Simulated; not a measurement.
# Zn2Yb4S8, a composed functional: a self-consistent calculation at fixed positions

Program: an electronic-structure code (development build), plane waves with its own PAW datasets. The cell is a known structure type with other elements put in, then strained and with its atoms displaced. It was generated, and needn't be a real material.

## Input

Lengths are in Å, energies in eV and positions fractional. Keys for the starting density, mixing and convergence are left out.

```yaml
crystal:
  lattice:
    - [0.038664, 5.337397, 5.367979]
    - [5.440414, 0.046411, 5.360233]
    - [5.465623, 5.35486, 0.021201]
  atoms:
    - { symbol: Zn, position: [0.003384, 0.010116, 0.968132] }
    - { symbol: Zn, position: [0.25013, 0.249482, 0.238599] }
    - { symbol: Yb, position: [0.629838, 0.628763, 0.636711] }
    - { symbol: Yb, position: [0.117535, 0.653209, 0.624284] }
    - { symbol: Yb, position: [0.647609, 0.598736, 0.113757] }
    - { symbol: Yb, position: [0.607213, 0.117322, 0.638604] }
    - { symbol: S, position: [0.383048, 0.375376, 0.345676] }
    - { symbol: S, position: [0.398653, 0.861318, 0.882925] }
    - { symbol: S, position: [0.326168, 0.371639, 0.921511] }
    - { symbol: S, position: [0.902691, 0.399921, 0.84452] }
    - { symbol: S, position: [0.812875, 0.363036, 0.398001] }
    - { symbol: S, position: [0.874885, 0.867527, 0.872642] }
    - { symbol: S, position: [0.355848, 0.864111, 0.370184] }
    - { symbol: S, position: [0.862425, 0.895342, 0.376327] }
kpoints:
  mp_grid: { grid: [3, 3, 3], shift: [0.0, 0.5, 0.5] }
magnetization:
  spin_polarized: false
scf:
  occupations: { method: fermi_dirac }
  lower_state_search: "off"
hamiltonian:
  pseudopotentials: { kind: paw }
  xc:
    exchange: { pbe: { weight: 1.0, kappa: 0.86, mu: 0.2637 } }
    correlation: lda
basis:
  ecutwfc: 420
```

## Result

- Free energy: -69931.9670 eV per cell, -4995.1405 eV per atom (its zero depends on the PAW datasets)
- Energy extrapolated to zero smearing: -69931.6226 eV per cell
- Valence electrons: 168
- k-points at the start of the run: 14
- Spin: not polarised

Electrons near each atom are the smooth valence density's integral over a sphere (radii in Å: Zn 1.40, Yb 1.40, S 1.32). The spheres may overlap, only waves up to 11 Å⁻¹ are summed, and the values aren't ionic charges.

| Atom | Electrons |
|---|---|
| Zn 1 | 11.17 |
| Zn 2 | 11.68 |
| Yb 3 | 22.06 |
| Yb 4 | 22.25 |
| Yb 5 | 22.24 |
| Yb 6 | 22.22 |
| S 7 | 5.43 |
| S 8 | 5.57 |
| S 9 | 5.63 |
| S 10 | 5.59 |
| S 11 | 5.56 |
| S 12 | 5.56 |
| S 13 | 5.49 |
| S 14 | 5.45 |

Long-wave Fourier components of the smooth valence density, as its integral over the cell times exp(-iG·r), in electrons:

| h k l | d, Å | Re | Im |
|---|---|---|---|
| 1 1 1 | 6.241 | -20.5 | -23.9 |
| 0 0 1 | 6.208 | -15.0 | 24.2 |
| 1 0 0 | 6.182 | -18.0 | 20.8 |
| 0 1 0 | 6.169 | -18.3 | 20.2 |
| 0 1 1 | 5.433 | -12.1 | 0.60 |
| 1 1 0 | 5.353 | -1.40 | -0.69 |
| 1 0 1 | 5.323 | -2.25 | 1.31 |
| 1 1 2 | 3.825 | 18.7 | 3.46 |
| 1 2 1 | 3.818 | 17.5 | 0.97 |
| 1 0 -1 | 3.809 | 19.2 | -1.17 |
| 2 1 1 | 3.785 | 18.9 | 7.86 |
| 1 -1 0 | 3.780 | 18.2 | -9.61 |
| 0 1 -1 | 3.764 | 18.3 | -8.54 |
| 1 2 2 | 3.280 | 38.3 | -24.8 |

This state isn't known to be the ground state.
